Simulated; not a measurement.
# Ni2F6, LDA +U with spin-orbit coupling: a self-consistent calculation at fixed positions

Program: an electronic-structure code (development build), plane waves with its own PAW datasets. The cell is a known structure type with other elements put in, at an estimated volume. It was generated, and needn't be a real material.

## Input

Lengths are in Å, energies in eV and positions fractional. Keys for the starting density, mixing and convergence are left out.

```yaml
crystal:
  lattice:
    - [4.9945876, 0.0, 0.0]
    - [-2.4972938, 4.32544246, 0.0]
    - [-2.4972938, 1.44181382, 4.45249598]
  atoms:
    - { symbol: Ni, position: [0.0, 0.0, 0.0], spin: 2, spin_axis: [-0.47077, 0.2718, 0.83935] }
    - { symbol: Ni, position: [0.5, 0.5, 0.5], spin: -2, spin_axis: [-0.47077, 0.2718, 0.83935] }
    - { symbol: F, position: [0.1305, 0.25, 0.25] }
    - { symbol: F, position: [0.75, 0.6305, 0.25] }
    - { symbol: F, position: [0.3695, 0.8695, 0.25] }
    - { symbol: F, position: [0.8695, 0.75, 0.75] }
    - { symbol: F, position: [0.25, 0.3695, 0.75] }
    - { symbol: F, position: [0.6305, 0.1305, 0.75] }
kpoints:
  mp_grid: { grid: [5, 5, 4], shift: [0.0, 0.0, 0.0] }
magnetization:
  noncollinear: true
  spin_orbit: true
scf:
  occupations: { method: fermi_dirac }
hamiltonian:
  pseudopotentials: { kind: paw_fr }
  xc: lda
  hubbard:
    projectors: all-electron-ortho-atomic
    sites: [{ species: Ni, l: d, u_eff: 2.73 }]
basis:
  ecutwfc: 420
```

## Result

- Free energy: -16302.5416 eV per cell, -2037.8177 eV per atom (its zero depends on the PAW datasets)
- Energy extrapolated to zero smearing: -16302.5061 eV per cell
- Valence electrons: 78
- k-points at the start of the run: 51
- Spin: spinor wavefunctions
- Total spin moment of the cell: about (1.0, 1.8, 0.0) μB

Electrons near each atom are the smooth valence density's integral over a sphere (radii in Å: Ni 1.38, F 0.96). The spheres may overlap, only waves up to 11 Å⁻¹ are summed, and the values aren't ionic charges. The spin moments are the program's own, under a smooth weight round each atom that overlaps its neighbours', so an atom can show some of a neighbour's spin and they needn't add up to the total.

| Atom | Electrons | Spin moment (x, y, z), μB |
|---|---|---|
| Ni 1 | 18.14 | 0.38, 0.89, 0.00 |
| Ni 2 | 18.14 | 0.55, 0.79, 0.00 |
| F 3 | 6.63 | 0.04, 0.08, 0.00 |
| F 4 | 6.63 | 0.04, 0.08, 0.00 |
| F 5 | 6.63 | 0.04, 0.08, 0.00 |
| F 6 | 6.63 | 0.04, 0.08, 0.00 |
| F 7 | 6.63 | 0.04, 0.08, 0.00 |
| F 8 | 6.63 | 0.04, 0.08, 0.00 |

Eigenvalues of the Hubbard occupation matrices (spin and orbital together):

- Ni 1 3d: 0.29 0.29 0.77 0.77 0.99 0.99 1.00 1.00 1.00 1.00
- Ni 2 3d: 0.29 0.29 0.77 0.77 0.99 0.99 1.00 1.00 1.00 1.00

Long-wave Fourier components of the smooth valence density, as its integral over the cell times exp(-iG·r), in electrons:

| h k l | d, Å | Re | Im |
|---|---|---|---|
| 0 1 1 | 3.631 | 34.0 | 0.00 |
| 1 0 -1 | 3.631 | 34.0 | 0.00 |
| 1 -1 0 | 3.631 | 34.0 | 0.00 |
| 0 1 -1 | 2.643 | 20.3 | 0.00 |
| 1 0 1 | 2.643 | 20.3 | 0.00 |
| 1 -1 -2 | 2.643 | 20.3 | 0.00 |
| 1 1 0 | 2.497 | 10.8 | 0.00 |
| 1 -2 -1 | 2.497 | 10.8 | 0.00 |
| 2 -1 -1 | 2.497 | 10.8 | 0.00 |
| 0 0 2 | 2.226 | -3.63 | 0.00 |
| 1 1 -1 | 2.178 | 20.2 | 0.00 |
| 1 -2 0 | 2.178 | -20.2 | 0.00 |
| 1 1 1 | 2.178 | -20.2 | 0.00 |
| 1 -2 -2 | 2.178 | 20.2 | 0.00 |

This state isn't known to be the ground state.
